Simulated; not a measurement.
# Ni14O14, a composed functional: a self-consistent calculation at fixed positions

Program: an electronic-structure code (development build), plane waves with its own PAW datasets. The cell is a slab in vacuum. It was generated, and needn't be a real material.

## Input

Lengths are in Å, energies in eV and positions fractional. Keys for the starting density, mixing and convergence are left out.

```yaml
crystal:
  lattice:
    - [2.899025, 0.0, 0.0]
    - [-1.443884, 2.543511, 0.0]
    - [0.0, 0.0, 49.25711448]
  atoms:
    - { symbol: Ni, position: [0.307698, 0.739051, 0.19076651] }
    - { symbol: Ni, position: [0.63809, 0.352916, 0.2440909] }
    - { symbol: Ni, position: [0.98341, 0.08249, 0.29455305] }
    - { symbol: Ni, position: [0.25158, 0.707984, 0.34403276] }
    - { symbol: Ni, position: [0.617835, 0.289994, 0.39219353] }
    - { symbol: Ni, position: [0.017864, 0.0204, 0.44050011] }
    - { symbol: Ni, position: [0.349432, 0.641132, 0.48960218] }
    - { symbol: Ni, position: [0.72469, 0.35977, 0.53958013] }
    - { symbol: Ni, position: [0.000622, 0.9679, 0.58696878] }
    - { symbol: Ni, position: [0.447125, 0.670107, 0.63365262] }
    - { symbol: Ni, position: [0.714273, 0.252556, 0.68404093] }
    - { symbol: Ni, position: [0.002241, 0.987758, 0.73537147] }
    - { symbol: Ni, position: [0.361995, 0.580931, 0.77928655] }
    - { symbol: Ni, position: [0.795066, 0.230622, 0.8274361] }
    - { symbol: O, position: [0.504158, 0.403971, 0.17256391] }
    - { symbol: O, position: [0.867299, 0.038976, 0.22260448] }
    - { symbol: O, position: [0.267968, 0.694318, 0.26755901] }
    - { symbol: O, position: [0.613541, 0.347864, 0.31662276] }
    - { symbol: O, position: [0.88665, 0.937235, 0.36851229] }
    - { symbol: O, position: [0.136466, 0.607313, 0.41655247] }
    - { symbol: O, position: [0.648506, 0.358396, 0.46292223] }
    - { symbol: O, position: [0.001356, 0.918053, 0.51303945] }
    - { symbol: O, position: [0.332857, 0.699464, 0.55840341] }
    - { symbol: O, position: [0.744781, 0.293042, 0.6145835] }
    - { symbol: O, position: [0.978162, 0.907734, 0.65921554] }
    - { symbol: O, position: [0.301376, 0.559211, 0.70586012] }
    - { symbol: O, position: [0.694526, 0.263583, 0.76025948] }
    - { symbol: O, position: [0.126742, 0.905367, 0.80365203] }
kpoints:
  mp_grid: { grid: [7, 7, 1], shift: [0.0, 0.0, 0.0] }
magnetization:
  spin_polarized: false
scf:
  occupations: { method: fermi_dirac }
  lower_state_search: "off"
hamiltonian:
  pseudopotentials: { kind: paw }
  xc: { exchange: r2scan, correlation: pbe }
efield:
  axis: 3
  dipole_correction: true
  amplitude: 0.15
basis:
  ecutwfc: 500
```

## Result

- Free energy: -89764.0350 eV per cell, -3205.8584 eV per atom (its zero depends on the PAW datasets)
- Energy extrapolated to zero smearing: -89763.5968 eV per cell
- Valence electrons: 336
- k-points at the start of the run: 25
- Spin: not polarised

Electrons near each atom are the smooth valence density's integral over a sphere (radii in Å: Ni 1.38, O 0.95). The spheres may overlap, only waves up to 11 Å⁻¹ are summed, and the values aren't ionic charges.

| Atom | Electrons |
|---|---|
| Ni 1 | 18.38 |
| Ni 2 | 18.37 |
| Ni 3 | 17.91 |
| Ni 4 | 17.76 |
| Ni 5 | 18.19 |
| Ni 6 | 18.26 |
| Ni 7 | 17.87 |
| Ni 8 | 18.35 |
| Ni 9 | 17.58 |
| Ni 10 | 18.43 |
| Ni 11 | 18.10 |
| Ni 12 | 17.73 |
| Ni 13 | 18.50 |
| Ni 14 | 17.42 |
| O 15 | 5.71 |
| O 16 | 5.74 |
| O 17 | 5.70 |
| O 18 | 5.71 |
| O 19 | 5.74 |
| O 20 | 5.80 |
| O 21 | 5.73 |
| O 22 | 5.72 |
| O 23 | 5.78 |
| O 24 | 5.77 |
| O 25 | 5.73 |
| O 26 | 5.71 |
| O 27 | 5.81 |
| O 28 | 5.74 |

Long-wave Fourier components of the smooth valence density, as its integral over the cell times exp(-iG·r), in electrons:

| h k l | d, Å | Re | Im |
|---|---|---|---|
| 0 0 1 | 49.257 | -131 | 6.75 |
| 0 0 2 | 24.629 | -70.7 | 4.75 |
| 0 0 3 | 16.419 | -9.43 | -2.03 |
| 0 0 4 | 12.314 | 28.2 | -5.36 |
| 0 0 5 | 9.851 | 33.8 | -2.24 |
| 0 0 6 | 8.210 | 6.29 | 2.47 |
| 0 0 7 | 7.037 | -15.4 | 1.49 |
| 0 0 8 | 6.157 | -18.1 | -1.33 |
| 0 0 9 | 5.473 | -7.26 | 4.90 |
| 0 0 10 | 4.926 | 3.76 | 1.15 |
| 0 0 11 | 4.478 | 16.5 | -3.88 |
| 0 0 12 | 4.105 | 10.3 | -8.43 |
| 0 0 13 | 3.789 | 2.84 | -1.13 |
| 0 0 14 | 3.518 | -23.1 | 12.6 |

This state isn't known to be the ground state.
